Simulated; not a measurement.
# B2Te2La, PBE: a self-consistent calculation at fixed positions

Program: an electronic-structure code (development build), plane waves with its own PAW datasets. The cell is a known structure type with other elements put in, then strained and with its atoms displaced. It was generated, and needn't be a real material.

## Input

Lengths are in Å, energies in eV and positions fractional. Keys for the starting density, mixing and convergence are left out.

```yaml
crystal:
  lattice:
    - [-0.078985, 4.723766, -0.081104]
    - [4.710093, -0.078985, -0.011524]
    - [2.328763, 2.415356, -5.216916]
  atoms:
    - { symbol: B, position: [0.371452, 0.368677, 0.254619] }
    - { symbol: B, position: [0.623007, 0.625391, 0.732691] }
    - { symbol: Te, position: [0.697061, 0.127144, 0.550522] }
    - { symbol: Te, position: [0.284746, 0.81261, 0.466643] }
    - { symbol: La, position: [0.964753, 0.029851, 0.959276] }
kpoints:
  mp_grid: { grid: [4, 4, 4], shift: [0.5, 0.0, 0.5] }
magnetization:
  spin_polarized: false
scf:
  occupations: { method: fermi_dirac }
  lower_state_search: "off"
hamiltonian:
  pseudopotentials: { kind: paw }
  xc: pbe
basis:
  ecutwfc: 420
```

## Result

- Free energy: -20516.9813 eV per cell, -4103.3963 eV per atom (its zero depends on the PAW datasets)
- Energy extrapolated to zero smearing: -20516.9271 eV per cell
- Valence electrons: 49
- k-points at the start of the run: 32
- Spin: not polarised

Electrons near each atom are the smooth valence density's integral over a sphere (radii in Å: B 1.15, Te 1.40, La 1.40). The spheres may overlap, only waves up to 11 Å⁻¹ are summed, and the values aren't ionic charges.

| Atom | Electrons |
|---|---|
| B 1 | 2.25 |
| B 2 | 2.43 |
| Te 3 | 14.31 |
| Te 4 | 14.20 |
| La 5 | 8.17 |

Long-wave Fourier components of the smooth valence density, as its integral over the cell times exp(-iG·r), in electrons:

| h k l | d, Å | Re | Im |
|---|---|---|---|
| 0 0 1 | 5.168 | -18.2 | 3.28 |
| 1 0 1 | 4.352 | 3.24 | 2.82 |
| 0 1 1 | 4.294 | -3.86 | -0.72 |
| 0 1 0 | 4.275 | 16.3 | 1.19 |
| 1 0 0 | 4.237 | -3.24 | 0.98 |
| 1 -1 0 | 3.391 | -11.9 | 4.52 |
| 1 1 1 | 3.279 | -8.98 | -1.62 |
| 1 -1 1 | 2.863 | 17.7 | -0.49 |
| 1 0 2 | 2.831 | 8.91 | 2.32 |
| 1 -1 -1 | 2.808 | 20.8 | -0.89 |
| 1 1 2 | 2.805 | 19.2 | 4.14 |
| 0 1 2 | 2.788 | 5.92 | 1.32 |
| 0 1 -1 | 2.773 | -7.93 | -4.69 |
| 1 0 -1 | 2.737 | 13.7 | 0.82 |

This state isn't known to be the ground state.
